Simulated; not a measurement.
# Pt4In2Sr4, a composed functional: a self-consistent calculation at fixed positions

Program: an electronic-structure code (development build), plane waves with its own PAW datasets. The cell is strained, with displaced atoms. It was generated, and needn't be a real material.

## Input

Lengths are in Å, energies in eV and positions fractional. Keys for the starting density, mixing and convergence are left out.

```yaml
crystal:
  lattice:
    - [5.229013, 2.985949, 0.054046]
    - [5.298246, -3.104628, -0.001792]
    - [1.898383, -0.097229, -8.213843]
  atoms:
    - { symbol: Pt, position: [0.248897, 0.988927, 0.999192] }
    - { symbol: Pt, position: [0.025998, 0.734534, 0.487291] }
    - { symbol: Pt, position: [0.758079, 0.035844, 0.993923] }
    - { symbol: Pt, position: [0.026064, 0.219818, 0.568735] }
    - { symbol: In, position: [0.095775, 0.835854, 0.728575] }
    - { symbol: In, position: [0.794768, 0.155851, 0.280404] }
    - { symbol: Sr, position: [0.491788, 0.242625, 0.66499] }
    - { symbol: Sr, position: [0.748401, 0.539734, 0.831674] }
    - { symbol: Sr, position: [0.528238, 0.791086, 0.333323] }
    - { symbol: Sr, position: [0.239367, 0.430289, 0.127775] }
kpoints:
  mp_grid: { grid: [2, 2, 1], shift: [0, 0, 0] }
magnetization:
  spin_polarized: false
scf:
  occupations: { method: fermi_dirac }
hamiltonian:
  pseudopotentials: { kind: paw }
  xc:
    exchange: hjs_pbesol
    correlation: pbesol
    exx: { coeff: 0.336, omega: 0.286 }
basis:
  ecutwfc: 420
```

## Result

The hybrid ran on the mesh above. Its free energy and density were then corrected to a 4×4×3 mesh, by adding the change that a PBEsol run showed between the two meshes.

- Free energy: -74918.9935 eV per cell, -7491.8994 eV per atom (its zero depends on the PAW datasets)
- Valence electrons: 138
- k-points at the start of the run: 4
- Spin: not polarised

Electrons near each atom are the smooth valence density's integral over a sphere (radii in Å: Pt 1.40, In 1.40, Sr 1.40). The spheres may overlap, only waves up to 11 Å⁻¹ are summed, and the values aren't ionic charges.

| Atom | Electrons |
|---|---|
| Pt 1 | 16.88 |
| Pt 2 | 17.08 |
| Pt 3 | 16.99 |
| Pt 4 | 17.09 |
| In 5 | 11.94 |
| In 6 | 11.51 |
| Sr 7 | 8.07 |
| Sr 8 | 8.06 |
| Sr 9 | 8.01 |
| Sr 10 | 8.03 |

Long-wave Fourier components of the smooth valence density, as its integral over the cell times exp(-iG·r), in electrons:

| h k l | d, Å | Re | Im |
|---|---|---|---|
| 0 0 1 | 8.222 | -0.71 | 7.86 |
| 0 1 0 | 5.279 | 31.4 | -3.48 |
| 1 0 0 | 5.196 | 28.5 | 0.08 |
| 1 1 0 | 5.134 | 17.3 | 7.05 |
| 1 1 1 | 4.862 | 3.95 | 0.29 |
| 0 1 1 | 4.728 | 16.1 | -5.40 |
| 1 0 1 | 4.595 | -15.1 | 11.6 |
| 1 0 -1 | 4.214 | -26.4 | -8.06 |
| 0 1 -1 | 4.202 | 18.3 | -3.07 |
| 0 0 2 | 4.111 | 22.4 | -7.04 |
| 1 1 -1 | 3.979 | -4.77 | -4.68 |
| 1 1 2 | 3.621 | -1.49 | 1.44 |
| 0 1 2 | 3.468 | -0.93 | 2.26 |
| 1 0 2 | 3.385 | -0.54 | -17.5 |

This state isn't known to be the ground state.
